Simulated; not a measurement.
# SbBrAg, a composed functional: a self-consistent calculation at fixed positions

Program: an electronic-structure code (development build), plane waves with its own PAW datasets. The cell is a known structure type with other elements put in, then strained and with its atoms displaced. It was generated, and needn't be a real material.

## Input

Lengths are in Å, energies in eV and positions fractional. Keys for the starting density, mixing and convergence are left out.

```yaml
crystal:
  lattice:
    - [-0.011393, 3.230739, 3.216701]
    - [3.225, -0.013283, 3.218591]
    - [3.217587, 3.225215, -0.005869]
  atoms:
    - { symbol: Sb, position: [0.027193, 0.971991, 0.947415] }
    - { symbol: Br, position: [0.465234, 0.547853, 0.430303] }
    - { symbol: Ag, position: [0.248642, 0.265618, 0.200774] }
kpoints:
  mp_grid: { grid: [5, 5, 5], shift: [0.0, 0.0, 0.0] }
magnetization:
  spin_polarized: false
scf:
  occupations: { method: fermi_dirac }
  lower_state_search: "off"
hamiltonian:
  pseudopotentials: { kind: paw }
  xc:
    exchange: { pbe: { weight: 1.0, kappa: 0.938, mu: 0.224 } }
    correlation: pbesol
basis:
  ecutwfc: 420
```

## Result

- Free energy: -16897.8762 eV per cell, -5632.6254 eV per atom (its zero depends on the PAW datasets)
- Energy extrapolated to zero smearing: -16897.8213 eV per cell
- Valence electrons: 41
- k-points at the start of the run: 63
- Spin: not polarised

Electrons near each atom are the smooth valence density's integral over a sphere (radii in Å: Sb 1.40, Br 1.40, Ag 1.40). The spheres may overlap, only waves up to 11 Å⁻¹ are summed, and the values aren't ionic charges.

| Atom | Electrons |
|---|---|
| Sb 1 | 13.11 |
| Br 2 | 6.13 |
| Ag 3 | 18.23 |

Long-wave Fourier components of the smooth valence density, as its integral over the cell times exp(-iG·r), in electrons:

| h k l | d, Å | Re | Im |
|---|---|---|---|
| 0 1 0 | 3.735 | 5.04 | -11.4 |
| 1 0 0 | 3.732 | 6.56 | -17.0 |
| 0 0 1 | 3.724 | 10.7 | -12.0 |
| 1 1 1 | 3.715 | 2.99 | 16.1 |
| 1 0 1 | 3.235 | -0.77 | -0.70 |
| 0 1 1 | 3.227 | -1.58 | 2.22 |
| 1 1 0 | 3.221 | -0.65 | 0.97 |
| 1 -1 0 | 2.291 | 17.5 | -0.55 |
| 0 1 -1 | 2.285 | 16.8 | -5.91 |
| 1 0 -1 | 2.281 | 16.7 | -6.48 |
| 2 1 1 | 2.280 | 17.5 | 4.10 |
| 1 2 1 | 2.278 | 17.1 | 4.57 |
| 1 1 2 | 2.278 | 14.8 | 10.2 |
| 1 -1 1 | 1.954 | 8.56 | -8.04 |

This state isn't known to be the ground state.
